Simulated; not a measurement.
# Na2Ge2Al2, PBE: a self-consistent calculation at fixed positions

Program: an electronic-structure code (development build), plane waves with its own PAW datasets. The cell is strained, with displaced atoms. It was generated, and needn't be a real material.

## Input

Lengths are in Å, energies in eV and positions fractional. Keys for the starting density, mixing and convergence are left out.

```yaml
crystal:
  lattice:
    - [4.218629, 0.020487, -0.017041]
    - [0.020487, 4.238262, 0.017813]
    - [-0.030394, 0.031772, 7.565444]
  atoms:
    - { symbol: Na, position: [0.158171, 0.268489, 0.656504] }
    - { symbol: Na, position: [0.755829, 0.754098, 0.371873] }
    - { symbol: Ge, position: [0.244843, 0.25313, 0.234868] }
    - { symbol: Ge, position: [0.760784, 0.711351, 0.739799] }
    - { symbol: Al, position: [0.72002, 0.25689, 0.994328] }
    - { symbol: Al, position: [0.284635, 0.750596, 0.904713] }
kpoints:
  mp_grid: { grid: [4, 4, 3], shift: [0.0, 0.5, 0.0] }
magnetization:
  spin_polarized: false
scf:
  occupations: { method: cold, width: 0.0118 }
  lower_state_search: "off"
hamiltonian:
  pseudopotentials: { kind: paw }
  xc: pbe
basis:
  ecutwfc: 420
```

## Result

- Free energy: -12637.1770 eV per cell, -2106.1962 eV per atom (its zero depends on the PAW datasets)
- Energy extrapolated to zero smearing: -12637.1770 eV per cell
- Valence electrons: 52
- k-points at the start of the run: 24
- Spin: not polarised

Electrons near each atom are the smooth valence density's integral over a sphere (radii in Å: Na 1.40, Ge 1.40, Al 1.40). The spheres may overlap, only waves up to 11 Å⁻¹ are summed, and the values aren't ionic charges.

| Atom | Electrons |
|---|---|
| Na 1 | 8.43 |
| Na 2 | 8.30 |
| Ge 3 | 12.72 |
| Ge 4 | 13.11 |
| Al 5 | 1.87 |
| Al 6 | 2.07 |

Long-wave Fourier components of the smooth valence density, as the integral over the cell of the density times exp(-iG·r), in electrons:

| h k l | d, Å | Re | Im |
|---|---|---|---|
| 0 0 1 | 7.565 | -5.79 | 2.34 |
| 0 1 0 | 4.238 | -3.72 | -0.17 |
| 1 0 0 | 4.218 | 4.97 | 1.19 |
| 0 0 2 | 3.783 | -23.3 | -1.94 |
| 0 1 1 | 3.711 | -10.2 | -6.16 |
| 1 0 -1 | 3.697 | 8.16 | -6.56 |
| 0 1 -1 | 3.684 | 11.0 | 0.31 |
| 1 0 1 | 3.672 | -13.5 | 0.11 |
| 1 1 0 | 3.004 | -30.9 | -4.40 |
| 1 -1 0 | 2.975 | 29.6 | 1.68 |
| 0 1 2 | 2.834 | -10.7 | 3.28 |
| 1 0 -2 | 2.828 | 9.30 | 5.18 |
| 0 1 -2 | 2.810 | 15.9 | 0.93 |
| 1 0 2 | 2.805 | -14.1 | -1.32 |

This state isn't known to be the ground state.
